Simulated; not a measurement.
# Ni3Te6Ga2Sc2Pr2, PBE: a self-consistent calculation at fixed positions

Program: an electronic-structure code (development build), plane waves with its own PAW datasets. The cell is a stack of two films. It was generated, and needn't be a real material.

## Input

Lengths are in Å, energies in eV and positions fractional. Keys for the starting density, mixing and convergence are left out.

```yaml
crystal:
  lattice:
    - [6.416351, 0.042369, 0.028874]
    - [0.027869, 4.026734, 0.036821]
    - [0.064218, 0.124498, 14.284228]
  atoms:
    - { symbol: Ni, position: [0.367713, 0.059206, 0.029368] }
    - { symbol: Ni, position: [0.37168, 0.507313, 0.218735] }
    - { symbol: Ni, position: [0.361112, 0.021239, 0.418302] }
    - { symbol: Te, position: [0.654169, 0.994034, 0.148226] }
    - { symbol: Te, position: [0.651212, 0.510201, 0.347155] }
    - { symbol: Te, position: [0.655107, 0.049269, 0.537992] }
    - { symbol: Te, position: [0.131244, 0.510364, 0.09044] }
    - { symbol: Te, position: [0.128176, 5.7e-05, 0.29338] }
    - { symbol: Te, position: [0.119767, 0.498852, 0.479843] }
    - { symbol: Ga, position: [0.705142, 0.888106, 0.706269] }
    - { symbol: Ga, position: [0.703658, 0.348276, 0.894646] }
    - { symbol: Sc, position: [0.526918, 0.866607, 0.878678] }
    - { symbol: Sc, position: [0.885989, 0.353166, 0.695841] }
    - { symbol: Pr, position: [0.064197, 0.821222, 0.883673] }
    - { symbol: Pr, position: [0.394724, 0.35736, 0.704719] }
kpoints:
  mp_grid: { grid: [3, 5, 2], shift: [0.0, 0.0, 0.0] }
magnetization:
  spin_polarized: false
scf:
  occupations: { method: fermi_dirac }
  lower_state_search: "off"
hamiltonian:
  pseudopotentials: { kind: paw }
  xc: pbe
basis:
  ecutwfc: 420
```

## Result

- Free energy: -85102.4123 eV per cell, -5673.4942 eV per atom (its zero depends on the PAW datasets)
- Energy extrapolated to zero smearing: -85101.8070 eV per cell
- Valence electrons: 224
- k-points at the start of the run: 16
- Spin: not polarised

Electrons near each atom are the smooth valence density's integral over a sphere (radii in Å: Ni 1.38, Te 1.40, Ga 1.40, Sc 1.40, Pr 1.40). The spheres may overlap, only waves up to 11 Å⁻¹ are summed, and the values aren't ionic charges.

| Atom | Electrons |
|---|---|
| Ni 1 | 17.58 |
| Ni 2 | 17.59 |
| Ni 3 | 17.69 |
| Te 4 | 13.98 |
| Te 5 | 13.98 |
| Te 6 | 14.19 |
| Te 7 | 14.13 |
| Te 8 | 14.07 |
| Te 9 | 14.03 |
| Ga 10 | 12.73 |
| Ga 11 | 12.32 |
| Sc 12 | 10.00 |
| Sc 13 | 9.86 |
| Pr 14 | 10.46 |
| Pr 15 | 10.53 |

Long-wave Fourier components of the smooth valence density, as its integral over the cell times exp(-iG·r), in electrons:

| h k l | d, Å | Re | Im |
|---|---|---|---|
| 0 0 1 | 14.282 | 0.73 | -18.5 |
| 0 0 2 | 7.141 | -2.17 | 7.10 |
| 1 0 0 | 6.416 | -35.9 | -12.7 |
| 1 0 1 | 5.872 | -39.5 | 0.89 |
| 1 0 -1 | 5.833 | 33.9 | -14.5 |
| 1 0 2 | 4.793 | 4.88 | -15.3 |
| 0 0 3 | 4.761 | -2.41 | -13.0 |
| 1 0 -2 | 4.752 | -1.78 | -14.6 |
| 0 1 0 | 4.026 | 14.5 | -9.77 |
| 0 1 1 | 3.893 | 3.98 | 9.86 |
| 0 1 -1 | 3.857 | -1.08 | -0.26 |
| 1 0 3 | 3.839 | -16.4 | -1.86 |
| 1 0 -3 | 3.807 | 14.9 | -3.41 |
| 0 0 4 | 3.571 | -2.72 | 20.2 |

This state isn't known to be the ground state.
